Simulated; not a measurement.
# Cu4MnYb, a composed functional: a self-consistent calculation at fixed positions

Program: an electronic-structure code (development build), plane waves with its own PAW datasets. The cell is a known structure type with other elements put in, at an estimated volume. It was generated, and needn't be a real material.

## Input

Lengths are in Å, energies in eV and positions fractional. Keys for the starting density, mixing and convergence are left out.

```yaml
crystal:
  lattice:
    - [0.0, 3.413145, 3.413145]
    - [3.413145, 0.0, 3.413145]
    - [3.413145, 3.413145, 0.0]
  atoms:
    - { symbol: Cu, position: [0.37413, 0.37413, 0.37413], spin: 1.0 }
    - { symbol: Cu, position: [0.87761, 0.37413, 0.37413], spin: 1.0 }
    - { symbol: Cu, position: [0.37413, 0.37413, 0.87761], spin: 1.0 }
    - { symbol: Cu, position: [0.37413, 0.87761, 0.37413], spin: 1.0 }
    - { symbol: Mn, position: [0.0, 0.0, 0.0], spin: 4.5 }
    - { symbol: Yb, position: [0.75, 0.75, 0.75], spin: 1.0 }
kpoints:
  mp_grid: { grid: [5, 5, 5], shift: [0, 0, 0] }
magnetization:
  spin_polarized: true
scf:
  occupations: { method: fermi_dirac, width: 0.0176 }
hamiltonian:
  pseudopotentials: { kind: paw }
  xc: { preset: r2scan0, exx: 0.302 }
basis:
  ecutwfc: 500
```

## Result

- Free energy: -44216.5224 eV per cell, -7369.4204 eV per atom (its zero depends on the PAW datasets)
- Energy extrapolated to zero smearing: -44216.5224 eV per cell
- Valence electrons: 115
- k-points at the start of the run: 10
- Spin: collinear
- Total spin moment of the cell: about 5.8 μB

Electrons near each atom are the smooth valence density's integral over a sphere (radii in Å: Cu 1.40, Mn 1.40, Yb 1.40). The spheres may overlap, only waves up to 11 Å⁻¹ are summed, and the values aren't ionic charges. The spin moments are the program's own, from other spheres that don't overlap.

| Atom | Electrons | Spin moment, μB |
|---|---|---|
| Cu 1 | 19.10 | 0.03 |
| Cu 2 | 19.10 | 0.03 |
| Cu 3 | 19.10 | 0.03 |
| Cu 4 | 19.10 | 0.03 |
| Mn 5 | 14.14 | 4.56 |
| Yb 6 | 22.11 | 1.02 |

Long-wave Fourier components of the smooth valence density, as its integral over the cell times exp(-iG·r), in electrons:

| h k l | d, Å | Re | Im |
|---|---|---|---|
| 0 0 1 | 3.941 | -10.7 | -4.64 |
| 0 1 0 | 3.941 | -10.7 | -4.63 |
| 1 0 0 | 3.941 | -10.7 | -4.63 |
| 1 1 1 | 3.941 | -10.7 | 4.64 |
| 0 1 1 | 3.413 | -7.05 | 0.00 |
| 1 0 1 | 3.413 | -7.05 | 0.00 |
| 1 1 0 | 3.413 | -7.05 | 0.00 |
| 1 2 1 | 2.413 | 22.7 | 0.00 |
| 2 1 1 | 2.413 | 22.7 | 0.00 |
| 0 1 -1 | 2.413 | 22.7 | 0.00 |
| 1 0 -1 | 2.413 | 22.7 | 0.00 |
| 1 1 2 | 2.413 | 22.7 | 0.00 |
| 1 -1 0 | 2.413 | 22.8 | 0.00 |
| 0 1 2 | 2.058 | 24.3 | -28.5 |

This state isn't known to be the ground state.
